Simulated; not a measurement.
# F6TlCs3, PBE: a self-consistent calculation at fixed positions

Program: an electronic-structure code (development build), plane waves with its own PAW datasets. The cell is strained, with displaced atoms. It was generated, and needn't be a real material.

## Input

Lengths are in Å, energies in eV and positions fractional. Keys for the starting density, mixing and convergence are left out.

```yaml
crystal:
  lattice:
    - [-0.001269, 6.652978, 0.02708]
    - [6.715478, -0.001269, 0.046066]
    - [3.324404, 3.306632, -4.620851]
  atoms:
    - { symbol: F, position: [0.001469, 0.290032, 0.001726] }
    - { symbol: F, position: [0.291872, 0.00314, 0.000936] }
    - { symbol: F, position: [0.998866, 0.710253, 0.003616] }
    - { symbol: F, position: [0.710034, 0.000941, 0.002959] }
    - { symbol: Tl, position: [0.99621, 0.000351, 0.999163] }
    - { symbol: F, position: [0.208338, 0.210187, 0.577012] }
    - { symbol: F, position: [0.788312, 0.796866, 0.423333] }
    - { symbol: Cs, position: [0.502775, 0.503135, 0.998645] }
    - { symbol: Cs, position: [0.759132, 0.25518, 0.500916] }
    - { symbol: Cs, position: [0.248, 0.752174, 0.500642] }
kpoints:
  mp_grid: { grid: [4, 4, 4], shift: [0.0, 0.5, 0.0] }
magnetization:
  spin_polarized: false
scf:
  occupations: { method: fermi_dirac }
  lower_state_search: "off"
hamiltonian:
  pseudopotentials: { kind: paw }
  xc: pbe
basis:
  ecutwfc: 420
```

## Result

- Free energy: -33309.7397 eV per cell, -3330.9740 eV per atom (its zero depends on the PAW datasets)
- Energy extrapolated to zero smearing: -33309.7397 eV per cell
- Valence electrons: 82
- k-points at the start of the run: 32
- Spin: not polarised

Electrons near each atom are the smooth valence density's integral over a sphere (radii in Å: F 0.96, Tl 1.40, Cs 1.40). The spheres may overlap, only waves up to 11 Å⁻¹ are summed, and the values aren't ionic charges.

| Atom | Electrons |
|---|---|
| F 1 | 6.78 |
| F 2 | 6.77 |
| F 3 | 6.79 |
| F 4 | 6.82 |
| Tl 5 | 12.48 |
| F 6 | 6.77 |
| F 7 | 6.77 |
| Cs 8 | 6.71 |
| Cs 9 | 6.74 |
| Cs 10 | 6.74 |

Long-wave Fourier components of the smooth valence density, as its integral over the cell times exp(-iG·r), in electrons:

| h k l | d, Å | Re | Im |
|---|---|---|---|
| 0 1 0 | 5.483 | 17.6 | -0.15 |
| 1 0 0 | 5.435 | 17.8 | 0.36 |
| 0 1 1 | 5.411 | 17.1 | -0.26 |
| 1 0 1 | 5.393 | 16.7 | 0.19 |
| 1 -1 0 | 4.727 | 10.6 | 0.65 |
| 1 1 1 | 4.725 | 10.4 | 0.64 |
| 0 0 1 | 4.657 | 18.4 | -0.21 |
| 0 2 1 | 3.357 | 31.9 | -1.27 |
| 1 1 0 | 3.343 | 2.38 | -0.14 |
| 2 0 1 | 3.326 | 31.7 | 0.20 |
| 1 -1 1 | 3.324 | 2.54 | -0.03 |
| 1 -1 -1 | 3.311 | 2.24 | -0.28 |
| 1 1 2 | 3.291 | 1.96 | 0.13 |
| 1 2 1 | 2.866 | -4.81 | 0.47 |

This state isn't known to be the ground state.
